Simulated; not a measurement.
# In4Rh4Er4, r2SCAN: a self-consistent calculation at fixed positions

Program: an electronic-structure code (development build), plane waves with its own PAW datasets. The cell is a known structure type with other elements put in, at an estimated volume. It was generated, and needn't be a real material.

## Input

Lengths are in Å, energies in eV and positions fractional. Keys for the starting density, mixing and convergence are left out.

```yaml
crystal:
  lattice:
    - [7.149165, 0.0, 0.0]
    - [0.0, 4.415311, 0.0]
    - [0.0, 0.0, 7.902424]
  atoms:
    - { symbol: In, position: [0.255, 0.25, 0.3733] }
    - { symbol: In, position: [0.245, 0.75, 0.8733] }
    - { symbol: In, position: [0.755, 0.25, 0.1267] }
    - { symbol: In, position: [0.745, 0.75, 0.6267] }
    - { symbol: Rh, position: [0.155, 0.25, 0.0709] }
    - { symbol: Rh, position: [0.345, 0.75, 0.5709] }
    - { symbol: Rh, position: [0.655, 0.25, 0.4291] }
    - { symbol: Rh, position: [0.845, 0.75, 0.9291] }
    - { symbol: Er, position: [0.0099, 0.25, 0.6884] }
    - { symbol: Er, position: [0.4901, 0.75, 0.1884] }
    - { symbol: Er, position: [0.5099, 0.25, 0.8116] }
    - { symbol: Er, position: [0.9901, 0.75, 0.3116] }
kpoints:
  mp_grid: { grid: [3, 4, 3], shift: [0.0, 0.5, 0.0] }
magnetization:
  spin_polarized: false
scf:
  occupations: { method: fermi_dirac }
  lower_state_search: standard
hamiltonian:
  pseudopotentials: { kind: paw }
  xc: r2scan
basis:
  ecutwfc: 500
```

## Result

- Free energy: -96500.9657 eV per cell, -8041.7471 eV per atom (its zero depends on the PAW datasets)
- Energy extrapolated to zero smearing: -96500.1558 eV per cell
- Valence electrons: 208
- k-points at the start of the run: 8
- Spin: not polarised

Electrons near each atom are the smooth valence density's integral over a sphere (radii in Å: In 1.40, Rh 1.40, Er 1.40). The spheres may overlap, only waves up to 11 Å⁻¹ are summed, and the values aren't ionic charges.

| Atom | Electrons |
|---|---|
| In 1 | 11.79 |
| In 2 | 11.79 |
| In 3 | 11.79 |
| In 4 | 11.79 |
| Rh 5 | 16.27 |
| Rh 6 | 16.27 |
| Rh 7 | 16.27 |
| Rh 8 | 16.27 |
| Er 9 | 20.01 |
| Er 10 | 20.01 |
| Er 11 | 20.01 |
| Er 12 | 20.01 |

Long-wave Fourier components of the smooth valence density, as the integral over the cell of the density times exp(-iG·r), in electrons:

| h k l | d, Å | Re | Im |
|---|---|---|---|
| 1 0 1 | 5.302 | 2.27 | 0.00 |
| 1 0 -1 | 5.302 | 2.27 | 0.00 |
| 0 0 2 | 3.951 | -16.4 | 0.00 |
| 0 1 1 | 3.854 | 13.4 | 0.00 |
| 0 1 -1 | 3.854 | -13.4 | 0.00 |
| 2 0 0 | 3.575 | 10.8 | 0.00 |
| 1 0 2 | 3.458 | 0.24 | 0.00 |
| 1 0 -2 | 3.458 | -0.24 | 0.00 |
| 1 1 1 | 3.393 | -10.5 | 0.00 |
| 1 1 -1 | 3.393 | -10.5 | 0.00 |
| 1 -1 1 | 3.393 | 10.5 | 0.00 |
| 1 -1 -1 | 3.393 | 10.5 | 0.00 |
| 2 0 1 | 3.257 | -10.0 | 0.00 |
| 2 0 -1 | 3.257 | 10.0 | 0.00 |

This state isn't known to be the ground state. Spin polarisation was switched off, and a magnetic state may lie much lower.
